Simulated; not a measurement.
# Cs2GdZn2Se6, PBEsol: a self-consistent calculation at fixed positions

Program: an electronic-structure code (development build), plane waves with its own PAW datasets. The cell is a crystal's, with a point defect. It was generated, and needn't be a real material.

## Input

Lengths are in Å, energies in eV and positions fractional. Keys for the starting density, mixing and convergence are left out.

```yaml
crystal:
  lattice:
    - [4.336867, -0.003491, -0.030204]
    - [2.175035, -7.964199, -0.072382]
    - [0.07977, -0.079999, -11.35402]
  atoms:
    - { symbol: Cs, position: [0.771153, 0.523547, 0.739065] }
    - { symbol: Cs, position: [0.291116, 0.477127, 0.242051] }
    - { symbol: Gd, position: [0.007008, 0.005246, 0.491755] }
    - { symbol: Zn, position: [0.449105, 0.089869, 0.743955] }
    - { symbol: Zn, position: [0.540318, 0.908273, 0.251996] }
    - { symbol: Se, position: [0.396588, 0.235777, 0.934732] }
    - { symbol: Se, position: [0.631932, 0.764633, 0.435961] }
    - { symbol: Se, position: [0.621639, 0.764723, 0.052774] }
    - { symbol: Se, position: [0.384871, 0.25922, 0.559015] }
    - { symbol: Se, position: [0.05621, 0.893842, 0.740661] }
    - { symbol: Se, position: [0.919415, 0.122508, 0.248924] }
kpoints:
  mp_grid: { grid: [4, 3, 2], shift: [0.0, 0.0, 0.5] }
magnetization:
  spin_polarized: false
scf:
  occupations: { method: fermi_dirac }
  lower_state_search: "off"
hamiltonian:
  pseudopotentials: { kind: paw }
  xc: pbesol
basis:
  ecutwfc: 420
```

## Result

- Free energy: -59507.4280 eV per cell, -5409.7662 eV per atom (its zero depends on the PAW datasets)
- Energy extrapolated to zero smearing: -59506.9017 eV per cell
- Valence electrons: 156
- k-points at the start of the run: 12
- Spin: not polarised

Electrons near each atom are the smooth valence density's integral over a sphere (radii in Å: Cs 1.40, Gd 1.40, Zn 1.40, Se 1.40). The spheres may overlap, only waves up to 11 Å⁻¹ are summed, and the values aren't ionic charges.

| Atom | Electrons |
|---|---|
| Cs 1 | 6.68 |
| Cs 2 | 6.67 |
| Gd 3 | 15.72 |
| Zn 4 | 11.16 |
| Zn 5 | 11.14 |
| Se 6 | 14.70 |
| Se 7 | 15.01 |
| Se 8 | 14.69 |
| Se 9 | 14.95 |
| Se 10 | 14.90 |
| Se 11 | 14.88 |

Long-wave Fourier components of the smooth valence density, as its integral over the cell times exp(-iG·r), in electrons:

| h k l | d, Å | Re | Im |
|---|---|---|---|
| 0 0 1 | 11.352 | -18.4 | -0.24 |
| 0 1 0 | 7.962 | 46.4 | -1.62 |
| 0 1 1 | 6.562 | -2.30 | 0.06 |
| 0 1 -1 | 6.475 | -26.5 | 1.10 |
| 0 0 2 | 5.676 | -5.86 | -0.07 |
| 0 1 2 | 4.653 | -10.9 | 3.76 |
| 0 1 -2 | 4.591 | -10.3 | -1.10 |
| 1 1 0 | 4.186 | -18.2 | 2.49 |
| 1 0 0 | 4.183 | -20.7 | 2.82 |
| 0 2 0 | 3.981 | -17.1 | 2.73 |
| 1 1 1 | 3.949 | -29.5 | -2.33 |
| 1 0 1 | 3.937 | 5.53 | 1.83 |
| 1 0 -1 | 3.912 | -33.3 | -0.09 |
| 1 1 -1 | 3.905 | 3.84 | 1.69 |

This state isn't known to be the ground state.
